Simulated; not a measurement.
# P6Zn6Pr2, a composed functional: a self-consistent calculation at fixed positions

Program: an electronic-structure code (development build), plane waves with its own PAW datasets. The cell matches entry 1521672 of the Crystallography Open Database, at 0.988 times its volume per atom.

## Input

Lengths are in Å, energies in eV and positions fractional. Keys for the starting density, mixing and convergence are left out.

```yaml
crystal:
  lattice:
    - [2.010867, 3.482923, 0.0]
    - [-2.010867, 3.482923, 0.0]
    - [0.0, 0.0, 19.861669]
  atoms:
    - { symbol: P, position: [0.3333, 0.3334, 0.587] }
    - { symbol: P, position: [0.6666, 0.6667, 0.087] }
    - { symbol: P, position: [0.3333, 0.3334, 0.913] }
    - { symbol: P, position: [0.6667, 0.6667, 0.413] }
    - { symbol: Zn, position: [0.3333, 0.3334, 0.1312] }
    - { symbol: Zn, position: [0.6666, 0.6667, 0.6312] }
    - { symbol: Zn, position: [0.3333, 0.3334, 0.3688] }
    - { symbol: Zn, position: [0.6667, 0.6667, 0.8688] }
    - { symbol: Zn, position: [0.3333, 0.3334, 0.75] }
    - { symbol: Zn, position: [0.6666, 0.6667, 0.25] }
    - { symbol: P, position: [0.3333, 0.3334, 0.25] }
    - { symbol: P, position: [0.6666, 0.6667, 0.75] }
    - { symbol: Pr, position: [0.0, 0.0, 0.0] }
    - { symbol: Pr, position: [0.0, 0.0, 0.5] }
kpoints:
  mp_grid: { grid: [5, 5, 1], shift: [0.0, 0.0, 0.5] }
magnetization:
  spin_polarized: false
scf:
  occupations: { method: gaussian, width: 0.1244 }
  lower_state_search: standard
hamiltonian:
  pseudopotentials: { kind: paw }
  xc: { exchange: r2scan, correlation: pbe }
basis:
  ecutwfc: 500
```

## Result

- Free energy: -38409.3832 eV per cell, -2743.5274 eV per atom (its zero depends on the PAW datasets)
- Energy extrapolated to zero smearing: -38409.3359 eV per cell
- Valence electrons: 128
- k-points at the start of the run: 13
- Spin: not polarised

Electrons near each atom are the smooth valence density's integral over a sphere (radii in Å: P 1.39, Zn 1.40, Pr 1.40). The spheres may overlap, only waves up to 11 Å⁻¹ are summed, and the values aren't ionic charges.

| Atom | Electrons |
|---|---|
| P 1 | 4.72 |
| P 2 | 4.72 |
| P 3 | 4.72 |
| P 4 | 4.72 |
| Zn 5 | 11.29 |
| Zn 6 | 11.29 |
| Zn 7 | 11.29 |
| Zn 8 | 11.29 |
| Zn 9 | 11.39 |
| Zn 10 | 11.39 |
| P 11 | 4.83 |
| P 12 | 4.83 |
| Pr 13 | 10.40 |
| Pr 14 | 10.40 |

Long-wave Fourier components of the smooth valence density, as its integral over the cell times exp(-iG·r), in electrons:

| h k l | d, Å | Re | Im |
|---|---|---|---|
| 0 0 2 | 9.931 | -3.73 | 0.00 |
| 0 0 4 | 4.965 | -2.66 | 0.00 |
| 1 0 0 | 3.483 | -21.0 | -0.01 |
| 0 1 0 | 3.483 | -21.0 | 0.01 |
| 1 1 0 | 3.483 | -21.0 | 0.00 |
| 1 0 1 | 3.431 | -7.15 | 0.00 |
| 1 0 -1 | 3.431 | 7.15 | 0.00 |
| 0 1 1 | 3.431 | -7.15 | 0.00 |
| 0 1 -1 | 3.431 | 7.15 | 0.00 |
| 1 1 1 | 3.431 | 7.14 | 0.00 |
| 1 1 -1 | 3.431 | -7.15 | 0.00 |
| 0 0 6 | 3.310 | -10.2 | 0.00 |
| 0 1 2 | 3.287 | 22.8 | 0.00 |
| 0 1 -2 | 3.287 | 22.8 | 0.00 |

This state isn't known to be the ground state.
